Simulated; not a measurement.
# Pu2, LDA with spin-orbit coupling: a self-consistent calculation at fixed positions

Program: an electronic-structure code (development build), plane waves with its own PAW datasets. The cell is a known structure type with other elements put in, at an estimated volume. It was generated, and needn't be a real material.

## Input

Lengths are in Å, energies in eV and positions fractional. Keys for the starting density, mixing and convergence are left out.

```yaml
crystal:
  lattice:
    - [-3.930398, 3.930398, 3.242454]
    - [1.965199, -1.965199, 1.621227]
    - [1.965199, 1.965199, -1.621227]
  atoms:
    - { symbol: Pu, position: [0.0, 0.0, 0.0], spin: 3.32, spin_axis: [-0.21457, 0.97029, 0.11179] }
    - { symbol: Pu, position: [0.5, 0.0, 0.0], spin: 3.32, spin_axis: [-0.61859, -0.69445, 0.36753] }
kpoints:
  mp_grid: { grid: [4, 7, 6], shift: [0.0, 0.5, 0.5] }
magnetization:
  noncollinear: true
  spin_orbit: true
scf:
  occupations: { method: gaussian, width: 0.2102 }
hamiltonian:
  pseudopotentials: { kind: paw_fr }
  xc: lda
basis:
  ecutwfc: 420
```

## Result

The moments were held by a constraint that the input above leaves out: spin_locking {"lock_directions": true}.

- Free energy: -29541.5804 eV per cell, -14770.7902 eV per atom (its zero depends on the PAW datasets)
- Energy extrapolated to zero smearing: -29541.4824 eV per cell
- Valence electrons: 32
- k-points at the start of the run: 84
- Spin: spinor wavefunctions
- Total spin moment of the cell: about (-3.7, 1.2, 2.1) μB

Electrons near each atom are the smooth valence density's integral over a sphere (radii in Å: Pu 1.40). The spheres may overlap, only waves up to 11 Å⁻¹ are summed, and the values aren't ionic charges. The spin moments are the program's own, under a smooth weight round each atom that overlaps its neighbours', so an atom can show some of a neighbour's spin and they needn't add up to the total.

| Atom | Electrons | Spin moment (x, y, z), μB |
|---|---|---|
| Pu 1 | 13.44 | -0.76, 3.48, 0.40 |
| Pu 2 | 13.44 | -2.21, -2.50, 1.32 |

Long-wave Fourier components of the smooth valence density, as the integral over the cell of the density times exp(-iG·r), in electrons:

| h k l | d, Å | Re | Im |
|---|---|---|---|
| 2 -1 0 | 2.779 | 13.2 | 0.00 |
| 0 0 1 | 2.779 | 13.2 | 0.00 |
| 0 1 0 | 2.501 | 11.1 | 0.00 |
| 0 1 -1 | 2.501 | 11.1 | 0.00 |
| 2 0 0 | 2.501 | 11.1 | 0.00 |
| 2 0 -1 | 2.501 | 11.1 | 0.00 |
| 3 -1 0 | 2.067 | -0.03 | 0.00 |
| 2 -1 -1 | 1.965 | 6.60 | 0.00 |
| 2 -1 1 | 1.965 | 6.55 | 0.00 |
| 3 0 0 | 1.667 | -0.02 | 0.00 |
| 2 1 -1 | 1.621 | 3.47 | 0.00 |
| 0 1 1 | 1.545 | 2.72 | 0.00 |
| 2 -2 0 | 1.545 | 2.75 | 0.00 |
| 2 -2 1 | 1.545 | 2.72 | 0.00 |

An open f shell has many self-consistent states, and a run often ends in a higher one.
